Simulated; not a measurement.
# Cu5Sn, r2SCAN with spin-orbit coupling: a self-consistent calculation at fixed positions

Program: an electronic-structure code (development build), plane waves with its own PAW datasets. The cell is a known structure type with other elements put in, at an estimated volume. It was generated, and needn't be a real material.

## Input

Lengths are in Å, energies in eV and positions fractional. Keys for the starting density, mixing and convergence are left out.

```yaml
crystal:
  lattice:
    - [0.0, 3.520283, 3.520283]
    - [3.520283, 0.0, 3.520283]
    - [3.520283, 3.520283, 0.0]
  atoms:
    - { symbol: Cu, position: [0.25, 0.25, 0.25] }
    - { symbol: Sn, position: [0.0, 0.0, 0.0] }
    - { symbol: Cu, position: [0.625, 0.625, 0.625] }
    - { symbol: Cu, position: [0.125, 0.625, 0.625] }
    - { symbol: Cu, position: [0.625, 0.625, 0.125] }
    - { symbol: Cu, position: [0.625, 0.125, 0.625] }
kpoints:
  mp_grid: { grid: [5, 5, 5], shift: [0.0, 0.0, 0.0] }
magnetization:
  noncollinear: true
  spin_orbit: true
scf:
  occupations: { method: fermi_dirac }
hamiltonian:
  pseudopotentials: { kind: paw_fr }
  xc: r2scan
basis:
  ecutwfc: 500
```

## Result

- Free energy: -39175.5535 eV per cell, -6529.2589 eV per atom (its zero depends on the PAW datasets)
- Energy extrapolated to zero smearing: -39175.5242 eV per cell
- Valence electrons: 109
- k-points at the start of the run: 10
- Spin: spinor wavefunctions, with every site's spin moment under 0.01 μB

Electrons near each atom are the smooth valence density's integral over a sphere (radii in Å: Cu 1.40, Sn 1.40). The spheres may overlap, only waves up to 11 Å⁻¹ are summed, and the values aren't ionic charges.

| Atom | Electrons |
|---|---|
| Cu 1 | 18.03 |
| Sn 2 | 11.97 |
| Cu 3 | 18.69 |
| Cu 4 | 18.69 |
| Cu 5 | 18.69 |
| Cu 6 | 18.69 |

Long-wave Fourier components of the smooth valence density, as its integral over the cell times exp(-iG·r), in electrons:

| h k l | d, Å | Re | Im |
|---|---|---|---|
| 0 0 1 | 4.065 | -13.0 | 6.78 |
| 0 1 0 | 4.065 | -13.0 | 6.78 |
| 1 0 0 | 4.065 | -13.0 | 6.78 |
| 1 1 1 | 4.065 | -13.0 | -6.78 |
| 0 1 1 | 3.520 | -6.34 | 0.00 |
| 1 0 1 | 3.520 | -6.34 | 0.00 |
| 1 1 0 | 3.520 | -6.34 | 0.00 |
| 0 1 -1 | 2.489 | 20.1 | 0.00 |
| 1 0 -1 | 2.489 | 20.1 | 0.00 |
| 1 1 2 | 2.489 | 20.1 | 0.00 |
| 1 2 1 | 2.489 | 20.1 | 0.00 |
| 1 -1 0 | 2.489 | 20.1 | 0.00 |
| 2 1 1 | 2.489 | 20.1 | 0.00 |
| 0 1 2 | 2.123 | 22.4 | 28.8 |

This state isn't known to be the ground state.
